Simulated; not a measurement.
# Pd3Tm, PBE: a self-consistent calculation at fixed positions

Program: an electronic-structure code (development build), plane waves with its own PAW datasets. The cell is a known structure type with other elements put in, then strained and with its atoms displaced. It was generated, and needn't be a real material.

## Input

Lengths are in Å, energies in eV and positions fractional. Keys for the starting density, mixing and convergence are left out.

```yaml
crystal:
  lattice:
    - [3.963679, -0.009769, 0.003875]
    - [-0.009769, 3.939001, 0.013338]
    - [0.003875, 0.013338, 3.959192]
  atoms:
    - { symbol: Pd, position: [0.953348, 0.535536, 0.501835] }
    - { symbol: Pd, position: [0.484069, 0.029444, 0.504707] }
    - { symbol: Pd, position: [0.544068, 0.49939, 0.014135] }
    - { symbol: Tm, position: [0.031126, 0.003089, 0.955073] }
kpoints:
  mp_grid: { grid: [5, 5, 5], shift: [0.0, 0.0, 0.5] }
magnetization:
  spin_polarized: false
scf:
  occupations: { method: fermi_dirac }
  lower_state_search: "off"
hamiltonian:
  pseudopotentials: { kind: paw }
  xc: pbe
basis:
  ecutwfc: 420
```

## Result

- Free energy: -33831.5129 eV per cell, -8457.8782 eV per atom (its zero depends on the PAW datasets)
- Energy extrapolated to zero smearing: -33831.2701 eV per cell
- Valence electrons: 77
- k-points at the start of the run: 63
- Spin: not polarised

Electrons near each atom are the smooth valence density's integral over a sphere (radii in Å: Pd 1.40, Tm 1.40). The spheres may overlap, only waves up to 11 Å⁻¹ are summed, and the values aren't ionic charges.

| Atom | Electrons |
|---|---|
| Pd 1 | 17.57 |
| Pd 2 | 17.55 |
| Pd 3 | 17.53 |
| Tm 4 | 21.26 |

Long-wave Fourier components of the smooth valence density, as its integral over the cell times exp(-iG·r), in electrons:

| h k l | d, Å | Re | Im |
|---|---|---|---|
| 1 0 0 | 3.964 | 3.82 | 2.90 |
| 0 0 1 | 3.959 | 3.39 | 4.40 |
| 0 1 0 | 3.939 | 4.27 | 0.13 |
| 1 0 1 | 2.804 | 5.17 | 2.99 |
| 0 1 1 | 2.802 | 3.57 | 4.64 |
| 1 -1 0 | 2.801 | 5.33 | -14.2 |
| 1 0 -1 | 2.798 | 3.02 | -6.74 |
| 1 1 0 | 2.787 | 3.41 | -6.00 |
| 0 1 -1 | 2.783 | 3.35 | -6.10 |
| 1 -1 -1 | 2.290 | 36.5 | -0.22 |
| 1 1 1 | 2.286 | 39.0 | -2.78 |
| 1 -1 1 | 2.283 | 37.5 | 4.69 |
| 1 1 -1 | 2.272 | 37.6 | -7.56 |
| 2 0 0 | 1.982 | 30.0 | -2.68 |

This state isn't known to be the ground state.
